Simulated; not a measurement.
# Fe2B2Gd, PBE: a self-consistent calculation at fixed positions

Program: an electronic-structure code (development build), plane waves with its own PAW datasets. The cell is strained, with displaced atoms. It was generated, and needn't be a real material.

## Input

Lengths are in Å, energies in eV and positions fractional. Keys for the starting density, mixing and convergence are left out.

```yaml
crystal:
  lattice:
    - [0.028262, 3.557905, -0.025287]
    - [3.630816, 0.028262, -0.047929]
    - [1.893572, 1.826867, -4.710128]
  atoms:
    - { symbol: Fe, position: [0.704932, 0.248954, 0.553035], spin: 4.0 }
    - { symbol: Fe, position: [0.243627, 0.71653, 0.506821], spin: 4.0 }
    - { symbol: B, position: [0.323829, 0.299701, 0.311941] }
    - { symbol: B, position: [0.613948, 0.651055, 0.747575] }
    - { symbol: Gd, position: [0.923914, 0.966042, 0.033139], spin: 7.0 }
kpoints:
  mp_grid: { grid: [5, 5, 4], shift: [0.0, 0.0, 0.5] }
magnetization:
  spin_polarized: true
scf:
  occupations: { method: fermi_dirac }
hamiltonian:
  pseudopotentials: { kind: paw }
  xc: pbe
basis:
  ecutwfc: 420
```

## Result

- Free energy: -18606.5738 eV per cell, -3721.3148 eV per atom (its zero depends on the PAW datasets)
- Energy extrapolated to zero smearing: -18606.5089 eV per cell
- Valence electrons: 56
- k-points at the start of the run: 50
- Spin: collinear
- Total spin moment of the cell: about 5.4 μB

Electrons near each atom are the smooth valence density's integral over a sphere (radii in Å: Fe 1.40, B 1.15, Gd 1.40). The spheres may overlap, only waves up to 11 Å⁻¹ are summed, and the values aren't ionic charges. The spin moments are the program's own, from other spheres that don't overlap.

| Atom | Electrons | Spin moment, μB |
|---|---|---|
| Fe 1 | 16.47 | -0.90 |
| Fe 2 | 16.49 | -0.83 |
| B 3 | 2.97 | 0.04 |
| B 4 | 2.96 | 0.04 |
| Gd 5 | 15.89 | 6.92 |

Long-wave Fourier components of the smooth valence density, as its integral over the cell times exp(-iG·r), in electrons:

| h k l | d, Å | Re | Im |
|---|---|---|---|
| 0 0 1 | 4.672 | -14.1 | 2.39 |
| 0 1 1 | 3.414 | 15.0 | -0.34 |
| 0 1 0 | 3.353 | 7.29 | 1.94 |
| 1 0 1 | 3.340 | 8.26 | 3.06 |
| 1 0 0 | 3.309 | 5.18 | 4.36 |
| 1 1 1 | 2.560 | -10.5 | 2.82 |
| 1 -1 0 | 2.521 | -9.44 | 1.32 |
| 0 1 2 | 2.396 | 2.20 | 0.03 |
| 1 0 2 | 2.360 | 12.8 | -0.47 |
| 0 0 2 | 2.336 | 22.9 | -9.41 |
| 0 1 -1 | 2.333 | 8.04 | 3.58 |
| 1 0 -1 | 2.327 | 12.3 | 7.34 |
| 1 1 2 | 2.273 | 25.5 | 0.17 |
| 1 -1 -1 | 2.227 | 23.4 | 7.54 |

This state isn't known to be the ground state.
